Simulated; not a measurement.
# Sr2C4Cl2Sb2, r2SCAN: a self-consistent calculation at fixed positions

Program: an electronic-structure code (development build), plane waves with its own PAW datasets. The cell is a known structure type with other elements put in, at an estimated volume. It was generated, and needn't be a real material.

## Input

Lengths are in Å, energies in eV and positions fractional. Keys for the starting density, mixing and convergence are left out.

```yaml
crystal:
  lattice:
    - [5.81166, 0.0, 0.0]
    - [2.90583, -6.355665, 0.0]
    - [0.0, 0.0, -5.478799]
  atoms:
    - { symbol: Sr, position: [0.8711, 0.2578, 0.75] }
    - { symbol: Sr, position: [0.1289, 0.7422, 0.25] }
    - { symbol: C, position: [0.2839, 0.0, 0.0] }
    - { symbol: C, position: [0.7161, 0.0, 0.5] }
    - { symbol: C, position: [0.7161, 0.0, 0.0] }
    - { symbol: C, position: [0.2839, 0.0, 0.5] }
    - { symbol: Cl, position: [0.2468, 0.5064, 0.75] }
    - { symbol: Cl, position: [0.7532, 0.4936, 0.25] }
    - { symbol: Sb, position: [0.5694, 0.8612, 0.75] }
    - { symbol: Sb, position: [0.4306, 0.1388, 0.25] }
kpoints:
  mp_grid: { grid: [4, 3, 4], shift: [0.0, 0.5, 0.5] }
magnetization:
  spin_polarized: false
scf:
  occupations: { method: fermi_dirac }
  lower_state_search: "off"
hamiltonian:
  pseudopotentials: { kind: paw }
  xc: r2scan
basis:
  ecutwfc: 500
```

## Result

- Free energy: -23276.0556 eV per cell, -2327.6056 eV per atom (its zero depends on the PAW datasets)
- Energy extrapolated to zero smearing: -23275.9822 eV per cell
- Valence electrons: 80
- k-points at the start of the run: 14
- Spin: not polarised

Electrons near each atom are the smooth valence density's integral over a sphere (radii in Å: Sr 1.40, C 1.06, Cl 1.28, Sb 1.40). The spheres may overlap, only waves up to 11 Å⁻¹ are summed, and the values aren't ionic charges.

| Atom | Electrons |
|---|---|
| Sr 1 | 8.02 |
| Sr 2 | 8.02 |
| C 3 | 3.68 |
| C 4 | 3.68 |
| C 5 | 3.68 |
| C 6 | 3.68 |
| Cl 7 | 6.23 |
| Cl 8 | 6.23 |
| Sb 9 | 13.70 |
| Sb 10 | 13.70 |

Long-wave Fourier components of the smooth valence density, as its integral over the cell times exp(-iG·r), in electrons:

| h k l | d, Å | Re | Im |
|---|---|---|---|
| 0 1 0 | 6.356 | 18.1 | 0.00 |
| 1 0 0 | 5.285 | -14.5 | 0.00 |
| 1 1 0 | 5.285 | -14.5 | 0.00 |
| 0 1 1 | 4.150 | -4.60 | 0.00 |
| 0 1 -1 | 4.150 | 4.60 | 0.00 |
| 1 0 1 | 3.804 | -7.96 | 0.00 |
| 1 0 -1 | 3.804 | 7.96 | 0.00 |
| 1 1 1 | 3.804 | 7.96 | 0.00 |
| 1 1 -1 | 3.804 | -7.96 | 0.00 |
| 1 2 0 | 3.424 | -15.7 | 0.00 |
| 1 -1 0 | 3.424 | -15.7 | 0.00 |
| 0 2 0 | 3.178 | 4.36 | 0.00 |
| 2 1 0 | 2.906 | 24.4 | 0.00 |
| 1 2 1 | 2.904 | 29.2 | 0.00 |

This state isn't known to be the ground state.
